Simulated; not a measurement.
# Cs2O2Pd2Te6, r2SCAN: a self-consistent calculation at fixed positions

Program: an electronic-structure code (development build), plane waves with its own PAW datasets. The cell is a known structure type with other elements put in, at an estimated volume. It was generated, and needn't be a real material.

## Input

Lengths are in Å, energies in eV and positions fractional. Keys for the starting density, mixing and convergence are left out.

```yaml
crystal:
  lattice:
    - [4.32121, 0.0, 0.0]
    - [2.160605, -8.064061, 0.0]
    - [0.0, 0.0, -11.323423]
  atoms:
    - { symbol: Cs, position: [0.74762, 0.50476, 0.25] }
    - { symbol: Cs, position: [0.25238, 0.49524, 0.75] }
    - { symbol: O, position: [0.0, 0.0, 0.5] }
    - { symbol: O, position: [0.0, 0.0, 0.0] }
    - { symbol: Pd, position: [0.45966, 0.08068, 0.25] }
    - { symbol: Pd, position: [0.54034, 0.91932, 0.75] }
    - { symbol: Te, position: [0.37584, 0.24832, 0.45335] }
    - { symbol: Te, position: [0.62416, 0.75168, 0.95335] }
    - { symbol: Te, position: [0.62416, 0.75168, 0.54665] }
    - { symbol: Te, position: [0.37584, 0.24832, 0.04665] }
    - { symbol: Te, position: [0.06404, 0.87192, 0.25] }
    - { symbol: Te, position: [0.93596, 0.12808, 0.75] }
kpoints:
  mp_grid: { grid: [4, 3, 2], shift: [0.0, 0.5, 0.0] }
magnetization:
  spin_polarized: false
scf:
  occupations: { method: fermi_dirac }
  lower_state_search: "off"
hamiltonian:
  pseudopotentials: { kind: paw }
  xc: r2scan
basis:
  ecutwfc: 500
```

## Result

- Free energy: -68441.2651 eV per cell, -5703.4388 eV per atom (its zero depends on the PAW datasets)
- Energy extrapolated to zero smearing: -68441.0017 eV per cell
- Valence electrons: 162
- k-points at the start of the run: 14
- Spin: not polarised

Electrons near each atom are the smooth valence density's integral over a sphere (radii in Å: Cs 1.40, O 0.95, Pd 1.40, Te 1.40). The spheres may overlap, only waves up to 11 Å⁻¹ are summed, and the values aren't ionic charges.

| Atom | Electrons |
|---|---|
| Cs 1 | 6.71 |
| Cs 2 | 6.71 |
| O 3 | 5.24 |
| O 4 | 5.24 |
| Pd 5 | 17.17 |
| Pd 6 | 17.17 |
| Te 7 | 13.90 |
| Te 8 | 13.90 |
| Te 9 | 13.90 |
| Te 10 | 13.90 |
| Te 11 | 13.90 |
| Te 12 | 13.90 |

Long-wave Fourier components of the smooth valence density, as its integral over the cell times exp(-iG·r), in electrons:

| h k l | d, Å | Re | Im |
|---|---|---|---|
| 0 1 0 | 8.064 | 47.1 | 0.00 |
| 0 1 1 | 6.569 | -11.5 | 0.00 |
| 0 1 -1 | 6.569 | 11.5 | 0.00 |
| 0 0 2 | 5.662 | -14.9 | 0.00 |
| 0 1 2 | 4.634 | -21.1 | 0.00 |
| 0 1 -2 | 4.634 | -21.1 | 0.00 |
| 1 0 0 | 4.174 | -29.1 | 0.00 |
| 1 1 0 | 4.174 | -29.1 | 0.00 |
| 0 2 0 | 4.032 | -12.9 | 0.00 |
| 1 0 1 | 3.916 | -15.9 | 0.00 |
| 1 0 -1 | 3.916 | 15.9 | 0.00 |
| 1 1 1 | 3.916 | 15.9 | 0.00 |
| 1 1 -1 | 3.916 | -15.9 | 0.00 |
| 0 2 1 | 3.798 | -1.57 | 0.00 |

This state isn't known to be the ground state.
